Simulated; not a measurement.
# CdNi3N, revPBE0: a self-consistent calculation at fixed positions

Program: an electronic-structure code (development build), plane waves with its own PAW datasets. The cell is strained, with displaced atoms. It was generated, and needn't be a real material.

## Input

Lengths are in Å, energies in eV and positions fractional. Keys for the starting density, mixing and convergence are left out.

```yaml
crystal:
  lattice:
    - [3.742675, -0.008603, 0.062929]
    - [-0.008603, 3.952041, 0.079143]
    - [0.062929, 0.079143, 3.842797]
  atoms:
    - { symbol: Cd, position: [0.995462, 0.992749, 0.01546] }
    - { symbol: Ni, position: [0.978119, 0.469878, 0.491252], spin: -2.0 }
    - { symbol: Ni, position: [0.503504, 0.985136, 0.534412], spin: 2.0 }
    - { symbol: Ni, position: [0.490012, 0.504291, 0.968609], spin: 2.0 }
    - { symbol: "N", position: [0.497118, 0.519718, 0.521711] }
kpoints:
  mp_grid: { grid: [5, 5, 5], shift: [0, 0, 0] }
magnetization:
  spin_polarized: true
scf:
  occupations: { method: fermi_dirac }
hamiltonian:
  pseudopotentials: { kind: paw }
  xc: revpbe0
basis:
  ecutwfc: 420
```

## Result

- Free energy: -26168.0030 eV per cell, -5233.6006 eV per atom (its zero depends on the PAW datasets)
- Energy extrapolated to zero smearing: -26167.9995 eV per cell
- Valence electrons: 79
- k-points at the start of the run: 63
- Spin: collinear
- Total spin moment of the cell: about 1.0 μB

Electrons near each atom are the smooth valence density's integral over a sphere (radii in Å: Cd 1.40, Ni 1.38, N 1.02). The spheres may overlap, only waves up to 11 Å⁻¹ are summed, and the values aren't ionic charges. The spin moments are the program's own, from other spheres that don't overlap.

| Atom | Electrons | Spin moment, μB |
|---|---|---|
| Cd 1 | 18.97 | -0.03 |
| Ni 2 | 18.29 | 0.41 |
| Ni 3 | 18.09 | 0.51 |
| Ni 4 | 18.37 | 0.32 |
| N 5 | 5.24 | -0.14 |

Long-wave Fourier components of the smooth valence density, as its integral over the cell times exp(-iG·r), in electrons:

| h k l | d, Å | Re | Im |
|---|---|---|---|
| 0 1 0 | 3.950 | -3.25 | 0.18 |
| 0 0 1 | 3.839 | -3.42 | 4.41 |
| 1 0 0 | 3.741 | -3.60 | 1.82 |
| 0 1 1 | 2.811 | 2.55 | 1.07 |
| 1 0 1 | 2.725 | 2.85 | -10.2 |
| 1 -1 0 | 2.724 | 2.60 | 3.60 |
| 1 1 0 | 2.709 | 3.22 | -4.07 |
| 0 1 -1 | 2.698 | 3.25 | 2.47 |
| 1 0 -1 | 2.636 | 2.18 | 5.13 |
| 1 1 1 | 2.269 | 41.7 | 5.73 |
| 1 -1 -1 | 2.225 | 42.1 | -1.18 |
| 1 -1 1 | 2.217 | 41.0 | -1.64 |
| 1 1 -1 | 2.161 | 40.1 | 6.03 |
| 0 2 0 | 1.975 | 41.3 | 5.58 |

This state isn't known to be the ground state.
